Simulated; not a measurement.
# P2Pd2Li, PBEsol: a self-consistent calculation at fixed positions

Program: an electronic-structure code (development build), plane waves with its own PAW datasets. The cell is a known structure type with other elements put in, then strained and with its atoms displaced. It was generated, and needn't be a real material.

## Input

Lengths are in Å, energies in eV and positions fractional. Keys for the starting density, mixing and convergence are left out.

```yaml
crystal:
  lattice:
    - [-0.023292, 3.875536, -0.011874]
    - [3.849804, -0.023292, 0.02691]
    - [1.882422, 1.939728, -4.436219]
  atoms:
    - { symbol: P, position: [0.343069, 0.340311, 0.218773] }
    - { symbol: P, position: [0.636403, 0.606754, 0.767555] }
    - { symbol: Pd, position: [0.784405, 0.248999, 0.488] }
    - { symbol: Pd, position: [0.204385, 0.772227, 0.52272] }
    - { symbol: Li, position: [0.980986, 0.986829, 0.019726] }
kpoints:
  mp_grid: { grid: [5, 5, 4], shift: [0.0, 0.0, 0.5] }
magnetization:
  spin_polarized: false
scf:
  occupations: { method: fermi_dirac }
  lower_state_search: "off"
hamiltonian:
  pseudopotentials: { kind: paw }
  xc: pbesol
basis:
  ecutwfc: 420
```

## Result

- Free energy: -15497.0622 eV per cell, -3099.4124 eV per atom (its zero depends on the PAW datasets)
- Energy extrapolated to zero smearing: -15497.0331 eV per cell
- Valence electrons: 49
- k-points at the start of the run: 50
- Spin: not polarised

Electrons near each atom are the smooth valence density's integral over a sphere (radii in Å: P 1.39, Pd 1.40, Li 1.40). The spheres may overlap, only waves up to 11 Å⁻¹ are summed, and the values aren't ionic charges.

| Atom | Electrons |
|---|---|
| P 1 | 5.95 |
| P 2 | 5.89 |
| Pd 3 | 18.13 |
| Pd 4 | 18.18 |
| Li 5 | 2.78 |

Long-wave Fourier components of the smooth valence density, as its integral over the cell times exp(-iG·r), in electrons:

| h k l | d, Å | Re | Im |
|---|---|---|---|
| 0 0 1 | 4.443 | -25.7 | 0.73 |
| 1 0 1 | 3.560 | -5.95 | -0.47 |
| 0 1 0 | 3.550 | 0.74 | -0.50 |
| 1 0 0 | 3.544 | 5.66 | 0.28 |
| 0 1 1 | 3.514 | -6.58 | -0.43 |
| 1 -1 0 | 2.748 | -15.8 | -2.34 |
| 1 1 1 | 2.715 | -17.0 | 2.27 |
| 0 1 -1 | 2.364 | 3.29 | 0.45 |
| 1 0 2 | 2.360 | 2.75 | -0.16 |
| 1 -1 1 | 2.352 | 19.9 | 1.09 |
| 1 0 -1 | 2.347 | -3.82 | -0.02 |
| 0 1 2 | 2.332 | 7.38 | -0.81 |
| 1 1 0 | 2.322 | 19.0 | -0.35 |
| 1 -1 -1 | 2.322 | 17.9 | 2.45 |

This state isn't known to be the ground state.
